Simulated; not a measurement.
# Sb2In2BeTe, a composed functional: a self-consistent calculation at fixed positions

Program: an electronic-structure code (development build), plane waves with its own PAW datasets. The cell is a stack of two films. It was generated, and needn't be a real material.

## Input

Lengths are in Å, energies in eV and positions fractional. Keys for the starting density, mixing and convergence are left out.

```yaml
crystal:
  lattice:
    - [4.143119, 0.007933, -0.052163]
    - [2.064689, -3.583288, -0.003563]
    - [-0.142241, -0.070903, 11.625257]
  atoms:
    - { symbol: Sb, position: [0.404638, 0.398583, 0.257862] }
    - { symbol: Sb, position: [0.732067, 0.789169, 0.604788] }
    - { symbol: In, position: [0.016498, 0.134126, 0.146843] }
    - { symbol: In, position: [0.447679, 0.409408, 0.525409] }
    - { symbol: Be, position: [0.289214, 0.418669, 0.843063] }
    - { symbol: Te, position: [0.645456, 0.760692, 0.907481] }
kpoints:
  mp_grid: { grid: [5, 5, 2], shift: [0.5, 0.5, 0.0] }
magnetization:
  spin_polarized: false
scf:
  occupations: { method: fermi_dirac }
  lower_state_search: "off"
hamiltonian:
  pseudopotentials: { kind: paw }
  xc:
    exchange: { pbe: { weight: 1.0, kappa: 0.691, mu: 0.1071 } }
    correlation: { pbe: { weight: 1.0, beta: 0.0796 } }
basis:
  ecutwfc: 420
```

## Result

- Free energy: -30704.0603 eV per cell, -5117.3434 eV per atom (its zero depends on the PAW datasets)
- Energy extrapolated to zero smearing: -30704.0240 eV per cell
- Valence electrons: 74
- k-points at the start of the run: 26
- Spin: not polarised

Electrons near each atom are the smooth valence density's integral over a sphere (radii in Å: Sb 1.40, In 1.40, Be 1.31, Te 1.40). The spheres may overlap, only waves up to 11 Å⁻¹ are summed, and the values aren't ionic charges.

| Atom | Electrons |
|---|---|
| Sb 1 | 13.19 |
| Sb 2 | 13.38 |
| In 3 | 11.53 |
| In 4 | 11.77 |
| Be 5 | 1.52 |
| Te 6 | 14.12 |

Long-wave Fourier components of the smooth valence density, as its integral over the cell times exp(-iG·r), in electrons:

| h k l | d, Å | Re | Im |
|---|---|---|---|
| 0 0 1 | 11.622 | -3.04 | -3.58 |
| 0 0 2 | 5.811 | 2.80 | -11.4 |
| 0 0 3 | 3.874 | -13.6 | 32.6 |
| 1 0 0 | 3.593 | -15.9 | 8.60 |
| 0 1 0 | 3.587 | -7.09 | 3.18 |
| 1 1 0 | 3.582 | -5.48 | 5.35 |
| 1 0 -1 | 3.460 | 24.6 | 5.33 |
| 0 1 1 | 3.439 | -12.4 | 5.68 |
| 1 1 -1 | 3.438 | -6.68 | 0.59 |
| 0 1 -1 | 3.416 | 30.4 | -1.78 |
| 1 1 1 | 3.408 | 2.70 | -33.5 |
| 1 0 1 | 3.406 | -7.13 | -2.85 |
| 1 0 -2 | 3.094 | -5.33 | 18.7 |
| 1 1 -2 | 3.070 | -5.71 | 1.25 |

This state isn't known to be the ground state.
